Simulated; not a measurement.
# In6Tb2, PBE +U: a self-consistent calculation at fixed positions

Program: an electronic-structure code (development build), plane waves with its own PAW datasets. The cell matches entry 1539390 of the Crystallography Open Database, at 0.992 times its volume per atom.

## Input

Lengths are in Å, energies in eV and positions fractional. Keys for the starting density, mixing and convergence are left out.

```yaml
crystal:
  lattice:
    - [4.56881291, 4.56881291, 0.0]
    - [0.0, 4.56881291, 4.56881291]
    - [4.56881291, 0.0, 4.56881291]
  atoms:
    - { symbol: In, position: [0.0, 0.5, 0.0] }
    - { symbol: In, position: [0.5, 0.0, 0.5] }
    - { symbol: In, position: [0.0, 0.0, 0.5] }
    - { symbol: In, position: [0.5, 0.5, 0.0] }
    - { symbol: In, position: [0.0, 0.5, 0.5] }
    - { symbol: In, position: [0.5, 0.0, 0.0] }
    - { symbol: Tb, position: [0.0, 0.0, 0.0] }
    - { symbol: Tb, position: [0.5, 0.5, 0.5] }
kpoints:
  mp_grid: { grid: [4, 4, 4], shift: [0.0, 0.0, 0.0] }
magnetization:
  spin_polarized: true
scf:
  occupations: { method: gaussian, width: 0.0255 }
hamiltonian:
  pseudopotentials: { kind: paw }
  xc: pbe
  hubbard:
    projectors: atomic
    sites: [{ species: Tb, l: f, u: 8.19, j: 0.87 }]
basis:
  ecutwfc: 420
```

## Result

- Free energy: -53477.0305 eV per cell, -6684.6288 eV per atom (its zero depends on the PAW datasets)
- Energy extrapolated to zero smearing: -53477.0293 eV per cell
- Valence electrons: 116
- k-points at the start of the run: 36 (the crystal's symmetry wasn't imposed)
- Spin: collinear
- Total spin moment of the cell: about 12.6 μB

Electrons near each atom are the smooth valence density's integral over a sphere (radii in Å: In 1.40, Tb 1.40). The spheres may overlap, only waves up to 11 Å⁻¹ are summed, and the values aren't ionic charges. The spin moments are the program's own, from other spheres that don't overlap.

| Atom | Electrons | Spin moment, μB |
|---|---|---|
| In 1 | 11.51 | 0.01 |
| In 2 | 11.51 | 0.01 |
| In 3 | 11.51 | 0.01 |
| In 4 | 11.51 | 0.01 |
| In 5 | 11.51 | 0.01 |
| In 6 | 11.51 | 0.01 |
| Tb 7 | 16.76 | 6.16 |
| Tb 8 | 16.76 | 6.16 |

Long-wave Fourier components of the smooth valence density, as its integral over the cell times exp(-iG·r), in electrons:

| h k l | d, Å | Re | Im |
|---|---|---|---|
| 0 1 1 | 4.569 | 9.62 | 0.00 |
| 1 0 1 | 4.569 | 9.62 | 0.00 |
| 1 1 0 | 4.569 | 9.62 | 0.00 |
| 0 1 -1 | 3.231 | 7.98 | 0.00 |
| 1 0 -1 | 3.231 | 7.99 | 0.00 |
| 1 1 2 | 3.231 | 7.99 | 0.00 |
| 1 2 1 | 3.231 | 7.99 | 0.00 |
| 1 -1 0 | 3.231 | 7.99 | 0.00 |
| 2 1 1 | 3.231 | 7.98 | 0.00 |
| 0 0 2 | 2.638 | 60.4 | 0.00 |
| 0 2 0 | 2.638 | 60.4 | 0.00 |
| 2 0 0 | 2.638 | 60.4 | 0.00 |
| 2 2 2 | 2.638 | 60.4 | 0.00 |
| 0 2 2 | 2.284 | 51.6 | 0.00 |

This state isn't known to be the ground state. An open f shell has many self-consistent states, and a run often ends in a higher one.
